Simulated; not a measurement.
# Sr4F8, PBE: a self-consistent calculation at fixed positions

Program: an electronic-structure code (development build), plane waves with its own PAW datasets. The cell is strained, with displaced atoms. It was generated, and needn't be a real material.

## Input

Lengths are in Å, energies in eV and positions fractional. Keys for the starting density, mixing and convergence are left out.

```yaml
crystal:
  lattice:
    - [-2.851219, 0.048755, 2.878865]
    - [3.065287, -5.947265, 2.995423]
    - [2.775729, 5.755217, 2.900886]
  atoms:
    - { symbol: Sr, position: [0.950392, 0.012667, 0.996759] }
    - { symbol: Sr, position: [0.057161, 0.54102, 0.488094] }
    - { symbol: Sr, position: [0.535188, 0.996741, 0.496339] }
    - { symbol: Sr, position: [0.563118, 0.464043, 0.015584] }
    - { symbol: F, position: [0.013132, 0.110494, 0.374405] }
    - { symbol: F, position: [0.036446, 0.608845, 0.880039] }
    - { symbol: F, position: [0.501548, 0.131097, 0.901802] }
    - { symbol: F, position: [0.623207, 0.646748, 0.380289] }
    - { symbol: F, position: [0.069068, 0.342162, 0.111086] }
    - { symbol: F, position: [0.953522, 0.900954, 0.629804] }
    - { symbol: F, position: [0.522127, 0.437212, 0.620983] }
    - { symbol: F, position: [0.488264, 0.859518, 0.102107] }
kpoints:
  mp_grid: { grid: [5, 3, 3], shift: [0.0, 0.5, 0.5] }
magnetization:
  spin_polarized: false
scf:
  occupations: { method: fermi_dirac }
  lower_state_search: "off"
hamiltonian:
  pseudopotentials: { kind: paw }
  xc: pbe
basis:
  ecutwfc: 420
```

## Result

- Free energy: -20666.4228 eV per cell, -1722.2019 eV per atom (its zero depends on the PAW datasets)
- Energy extrapolated to zero smearing: -20666.4228 eV per cell
- Valence electrons: 96
- k-points at the start of the run: 23
- Spin: not polarised

Electrons near each atom are the smooth valence density's integral over a sphere (radii in Å: Sr 1.40, F 0.96). The spheres may overlap, only waves up to 11 Å⁻¹ are summed, and the values aren't ionic charges.

| Atom | Electrons |
|---|---|
| Sr 1 | 8.16 |
| Sr 2 | 8.13 |
| Sr 3 | 8.12 |
| Sr 4 | 8.10 |
| F 5 | 6.72 |
| F 6 | 6.69 |
| F 7 | 6.76 |
| F 8 | 6.77 |
| F 9 | 6.76 |
| F 10 | 6.76 |
| F 11 | 6.70 |
| F 12 | 6.70 |

Long-wave Fourier components of the smooth valence density, as the integral over the cell of the density times exp(-iG·r), in electrons:

| h k l | d, Å | Re | Im |
|---|---|---|---|
| 0 1 0 | 6.917 | 0.74 | 1.12 |
| 0 0 1 | 6.620 | 1.89 | -1.06 |
| 0 1 -1 | 5.845 | 1.62 | -5.88 |
| 0 1 1 | 4.146 | -0.43 | -7.38 |
| 1 0 0 | 4.051 | 0.80 | 5.58 |
| 0 2 -1 | 3.592 | -5.63 | -1.40 |
| 1 -1 0 | 3.504 | 5.95 | 3.37 |
| 1 0 1 | 3.490 | -1.77 | -3.44 |
| 1 1 0 | 3.487 | -2.37 | 1.81 |
| 0 1 -2 | 3.465 | 1.47 | -2.08 |
| 0 2 0 | 3.459 | 23.4 | -3.15 |
| 1 0 -1 | 3.422 | -1.26 | -2.92 |
| 1 -1 1 | 3.368 | 10.1 | -2.54 |
| 0 0 2 | 3.310 | 26.1 | 0.21 |

This state isn't known to be the ground state.
